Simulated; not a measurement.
# CrSe2Li, r2SCAN: a self-consistent calculation at fixed positions

Program: an electronic-structure code (development build), plane waves with its own PAW datasets. The cell is a known structure type with other elements put in, then strained and with its atoms displaced. It was generated, and needn't be a real material.

## Input

Lengths are in Å, energies in eV and positions fractional. Keys for the starting density, mixing and convergence are left out.

```yaml
crystal:
  lattice:
    - [1.680369, 3.215669, -0.113165]
    - [-1.782551, 3.274664, -0.039544]
    - [-0.128241, -0.153577, 6.212356]
  atoms:
    - { symbol: Cr, position: [0.953629, 0.995027, 0.002053] }
    - { symbol: Se, position: [0.309665, 0.329314, 0.193801] }
    - { symbol: Se, position: [0.689582, 0.656188, 0.772307] }
    - { symbol: Li, position: [0.074535, 0.02731, 0.484604] }
kpoints:
  mp_grid: { grid: [6, 6, 3], shift: [0.0, 0.5, 0.0] }
magnetization:
  spin_polarized: false
scf:
  occupations: { method: gaussian, width: 0.015 }
  lower_state_search: "off"
hamiltonian:
  pseudopotentials: { kind: paw }
  xc: r2scan
basis:
  ecutwfc: 500
```

## Result

- Free energy: -14546.0623 eV per cell, -3636.5156 eV per atom (its zero depends on the PAW datasets)
- Energy extrapolated to zero smearing: -14546.0620 eV per cell
- Valence electrons: 49
- k-points at the start of the run: 54
- Spin: not polarised

Electrons near each atom are the smooth valence density's integral over a sphere (radii in Å: Cr 1.40, Se 1.40, Li 1.40). The spheres may overlap, only waves up to 11 Å⁻¹ are summed, and the values aren't ionic charges.

| Atom | Electrons |
|---|---|
| Cr 1 | 13.61 |
| Se 2 | 15.32 |
| Se 3 | 15.19 |
| Li 4 | 2.70 |

Long-wave Fourier components of the smooth valence density, as its integral over the cell times exp(-iG·r), in electrons:

| h k l | d, Å | Re | Im |
|---|---|---|---|
| 0 0 1 | 6.203 | 17.0 | 0.36 |
| 1 1 0 | 3.241 | -2.99 | 1.33 |
| 0 0 2 | 3.101 | -7.84 | -4.06 |
| 0 1 0 | 3.096 | -0.10 | -0.55 |
| 1 0 0 | 3.009 | 2.58 | 1.86 |
| 1 1 -1 | 2.932 | -12.4 | 5.49 |
| 1 1 1 | 2.816 | 19.9 | 5.71 |
| 0 1 1 | 2.787 | -12.5 | -2.73 |
| 1 0 -1 | 2.774 | 23.7 | 1.93 |
| 0 1 -1 | 2.754 | 21.6 | -0.01 |
| 1 0 1 | 2.645 | -13.0 | 0.85 |
| 1 1 -2 | 2.298 | 10.9 | 0.99 |
| 1 0 -2 | 2.228 | 21.1 | -1.41 |
| 0 1 2 | 2.208 | 9.68 | 0.30 |

This state isn't known to be the ground state.
